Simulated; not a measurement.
# Mn2Ni2Co2, r2SCAN: a self-consistent calculation at fixed positions

Program: an electronic-structure code (development build), plane waves with its own PAW datasets. The cell is a known structure type with other elements put in, then strained and with its atoms displaced. It was generated, and needn't be a real material.

## Input

Lengths are in Å, energies in eV and positions fractional. Keys for the starting density, mixing and convergence are left out.

```yaml
crystal:
  lattice:
    - [1.861345, 3.226769, 0.001997]
    - [-1.865537, 3.229189, 0.002391]
    - [-0.000498, 0.003202, 4.710427]
  atoms:
    - { symbol: Mn, position: [0.349241, 0.313918, 0.251501] }
    - { symbol: Mn, position: [0.653293, 0.657183, 0.738923] }
    - { symbol: Ni, position: [0.368009, 0.323987, 0.750508] }
    - { symbol: Ni, position: [0.671916, 0.646528, 0.285469] }
    - { symbol: Co, position: [0.980275, 0.006978, 0.998476] }
    - { symbol: Co, position: [0.997261, 0.014005, 0.504816] }
kpoints:
  mp_grid: { grid: [6, 6, 4], shift: [0.5, 0.0, 0.5] }
magnetization:
  spin_polarized: false
scf:
  occupations: { method: cold, width: 0.0177 }
  lower_state_search: "off"
hamiltonian:
  pseudopotentials: { kind: paw }
  xc: r2scan
basis:
  ecutwfc: 500
```

## Result

- Free energy: -29756.8037 eV per cell, -4959.4673 eV per atom (its zero depends on the PAW datasets)
- Energy extrapolated to zero smearing: -29756.8038 eV per cell
- Valence electrons: 100
- k-points at the start of the run: 72
- Spin: not polarised

Electrons near each atom are the smooth valence density's integral over a sphere (radii in Å: Mn 1.40, Ni 1.38, Co 1.39). The spheres may overlap, only waves up to 11 Å⁻¹ are summed, and the values aren't ionic charges.

| Atom | Electrons |
|---|---|
| Mn 1 | 15.61 |
| Mn 2 | 15.83 |
| Ni 3 | 18.95 |
| Ni 4 | 18.91 |
| Co 5 | 17.48 |
| Co 6 | 17.66 |

Long-wave Fourier components of the smooth valence density, as its integral over the cell times exp(-iG·r), in electrons:

| h k l | d, Å | Re | Im |
|---|---|---|---|
| 0 0 1 | 4.710 | -4.48 | 0.95 |
| 0 1 0 | 3.229 | 1.04 | -4.06 |
| 1 1 0 | 3.228 | 5.55 | -0.34 |
| 1 0 0 | 3.226 | -2.64 | 3.99 |
| 0 1 1 | 2.665 | 6.68 | -1.50 |
| 1 1 1 | 2.664 | -4.68 | 7.51 |
| 0 1 -1 | 2.663 | -2.39 | -3.01 |
| 1 0 1 | 2.662 | 6.40 | -3.90 |
| 1 1 -1 | 2.661 | 7.60 | 2.40 |
| 1 0 -1 | 2.661 | -3.07 | 0.40 |
| 0 0 2 | 2.355 | -18.1 | 3.69 |
| 1 1 2 | 1.904 | 34.5 | -2.50 |
| 0 1 2 | 1.904 | 32.3 | -1.32 |
| 1 0 2 | 1.903 | 34.4 | -1.27 |

This state isn't known to be the ground state.
